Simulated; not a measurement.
# Se4Cd4In4, r2SCAN: a self-consistent calculation at fixed positions

Program: an electronic-structure code (development build), plane waves with its own PAW datasets. The cell is a known structure type with other elements put in, then strained and with its atoms displaced. It was generated, and needn't be a real material.

## Input

Lengths are in Å, energies in eV and positions fractional. Keys for the starting density, mixing and convergence are left out.

```yaml
crystal:
  lattice:
    - [8.54622, 0.106152, -0.170854]
    - [0.050308, 3.984752, 0.031459]
    - [-0.826402, 0.065318, 9.500272]
  atoms:
    - { symbol: Se, position: [0.095006, 0.985434, 0.173522] }
    - { symbol: Se, position: [0.391935, 0.52449, 0.316859] }
    - { symbol: Se, position: [0.906427, 0.955488, 0.813981] }
    - { symbol: Se, position: [0.603155, 0.497493, 0.690743] }
    - { symbol: Cd, position: [0.264025, 0.47633, 0.936899] }
    - { symbol: Cd, position: [0.24658, 0.997737, 0.603293] }
    - { symbol: Cd, position: [0.715992, 0.516245, 0.079395] }
    - { symbol: Cd, position: [0.7841, 0.995537, 0.418374] }
    - { symbol: In, position: [0.360245, 0.148977, 0.136302] }
    - { symbol: In, position: [0.145114, 0.638804, 0.365091] }
    - { symbol: In, position: [0.659162, 0.878544, 0.846394] }
    - { symbol: In, position: [0.850209, 0.389356, 0.630955] }
kpoints:
  mp_grid: { grid: [2, 5, 2], shift: [0.5, 0.0, 0.0] }
magnetization:
  spin_polarized: false
scf:
  occupations: { method: fermi_dirac, width: 0.0514 }
  lower_state_search: "off"
hamiltonian:
  pseudopotentials: { kind: paw }
  xc: r2scan
basis:
  ecutwfc: 500
```

## Result

- Free energy: -77425.5441 eV per cell, -6452.1287 eV per atom (its zero depends on the PAW datasets)
- Energy extrapolated to zero smearing: -77425.5274 eV per cell
- Valence electrons: 196
- k-points at the start of the run: 10
- Spin: not polarised

Electrons near each atom are the smooth valence density's integral over a sphere (radii in Å: Se 1.40, Cd 1.40, In 1.40). The spheres may overlap, only waves up to 11 Å⁻¹ are summed, and the values aren't ionic charges.

| Atom | Electrons |
|---|---|
| Se 1 | 15.33 |
| Se 2 | 15.46 |
| Se 3 | 15.41 |
| Se 4 | 15.57 |
| Cd 5 | 18.77 |
| Cd 6 | 18.63 |
| Cd 7 | 18.66 |
| Cd 8 | 18.69 |
| In 9 | 11.85 |
| In 10 | 11.86 |
| In 11 | 12.09 |
| In 12 | 11.77 |

Long-wave Fourier components of the smooth valence density, as its integral over the cell times exp(-iG·r), in electrons:

| h k l | d, Å | Re | Im |
|---|---|---|---|
| 0 0 1 | 9.481 | 2.35 | 1.77 |
| 1 0 0 | 8.497 | 0.31 | -0.20 |
| 1 0 -1 | 6.693 | 17.4 | -2.47 |
| 1 0 1 | 6.016 | -29.8 | -3.02 |
| 0 0 2 | 4.740 | -8.85 | -5.00 |
| 1 0 -2 | 4.342 | 5.04 | -5.73 |
| 2 0 0 | 4.248 | -56.1 | 2.82 |
| 2 0 -1 | 4.042 | -1.47 | -5.98 |
| 0 1 0 | 3.983 | -1.04 | 6.45 |
| 1 0 2 | 3.963 | -2.46 | 2.72 |
| 2 0 1 | 3.731 | 1.44 | -11.1 |
| 0 1 1 | 3.694 | -16.8 | 1.47 |
| 0 1 -1 | 3.651 | -17.3 | -5.29 |
| 1 1 0 | 3.644 | 28.4 | 4.52 |

This state isn't known to be the ground state.
